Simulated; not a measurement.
# Se4SnCdCu2, PBEsol +U with spin-orbit coupling: a self-consistent calculation at fixed positions

Program: an electronic-structure code (development build), plane waves with its own PAW datasets. The cell is strained, with displaced atoms. It was generated, and needn't be a real material.

## Input

Lengths are in Å, energies in eV and positions fractional. Keys for the starting density, mixing and convergence are left out.

```yaml
crystal:
  lattice:
    - [0.032354, 5.659099, -0.025094]
    - [5.688855, 0.032354, 0.005029]
    - [2.855689, 2.870254, -5.698683]
  atoms:
    - { symbol: Se, position: [0.356112, 0.365763, 0.740229] }
    - { symbol: Se, position: [0.651064, 0.141685, 0.231045] }
    - { symbol: Se, position: [0.911293, 0.908547, 0.688962] }
    - { symbol: Se, position: [0.107753, 0.563863, 0.317027] }
    - { symbol: Sn, position: [0.505109, 0.483571, 0.967652] }
    - { symbol: Cd, position: [0.991168, 0.017298, 0.948559] }
    - { symbol: Cu, position: [0.768252, 0.265773, 0.529618], spin: 1, spin_axis: [0.4085, 0.41059, -0.81519] }
    - { symbol: Cu, position: [0.25039, 0.729051, 0.516193], spin: 1, spin_axis: [0.4085, 0.41059, -0.81519] }
kpoints:
  mp_grid: { grid: [4, 4, 3], shift: [0.5, 0.5, 0.0] }
magnetization:
  noncollinear: true
  spin_orbit: true
scf:
  occupations: { method: fermi_dirac }
hamiltonian:
  pseudopotentials: { kind: paw_fr }
  xc: pbesol
  hubbard:
    projectors: all-electron-ortho-atomic
    sites: [{ species: Cu, l: d, u_eff: 5.5 }]
basis:
  ecutwfc: 420
```

## Result

- Free energy: -49013.8394 eV per cell, -6126.7299 eV per atom (its zero depends on the PAW datasets)
- Energy extrapolated to zero smearing: -49013.8356 eV per cell
- Valence electrons: 136
- k-points at the start of the run: 48
- Spin: spinor wavefunctions, with every site's spin moment under 0.01 μB

Electrons near each atom are the smooth valence density's integral over a sphere (radii in Å: Se 1.40, Sn 1.40, Cd 1.40, Cu 1.40). The spheres may overlap, only waves up to 11 Å⁻¹ are summed, and the values aren't ionic charges.

| Atom | Electrons |
|---|---|
| Se 1 | 15.40 |
| Se 2 | 15.11 |
| Se 3 | 15.33 |
| Se 4 | 15.24 |
| Sn 5 | 12.32 |
| Cd 6 | 19.05 |
| Cu 7 | 19.06 |
| Cu 8 | 18.80 |

Eigenvalues of the Hubbard occupation matrices (spin and orbital together):

- Cu 7 3d: 0.97 0.97 0.98 0.98 0.99 0.99 0.99 0.99 0.99 0.99
- Cu 8 3d: 0.98 0.98 0.99 0.99 0.99 0.99 0.99 0.99 0.99 0.99

Long-wave Fourier components of the smooth valence density, as its integral over the cell times exp(-iG·r), in electrons:

| h k l | d, Å | Re | Im |
|---|---|---|---|
| 0 0 1 | 5.689 | -16.8 | 13.1 |
| 0 1 0 | 5.092 | 0.33 | -11.2 |
| 1 0 1 | 5.084 | -0.31 | 8.41 |
| 0 1 1 | 5.084 | 11.5 | -1.50 |
| 1 0 0 | 5.049 | 13.7 | 0.22 |
| 1 1 1 | 4.035 | -6.35 | 9.49 |
| 1 -1 0 | 3.989 | -6.65 | 8.38 |
| 1 1 2 | 3.299 | 50.2 | -41.9 |
| 1 1 0 | 3.283 | 53.2 | 41.5 |
| 1 -1 1 | 3.278 | 51.9 | 43.1 |
| 1 -1 -1 | 3.255 | 47.3 | -47.6 |
| 1 0 2 | 3.163 | 17.7 | 7.11 |
| 0 1 -1 | 3.158 | 10.4 | -13.0 |
| 0 1 2 | 3.153 | -2.61 | -0.97 |

This state isn't known to be the ground state.
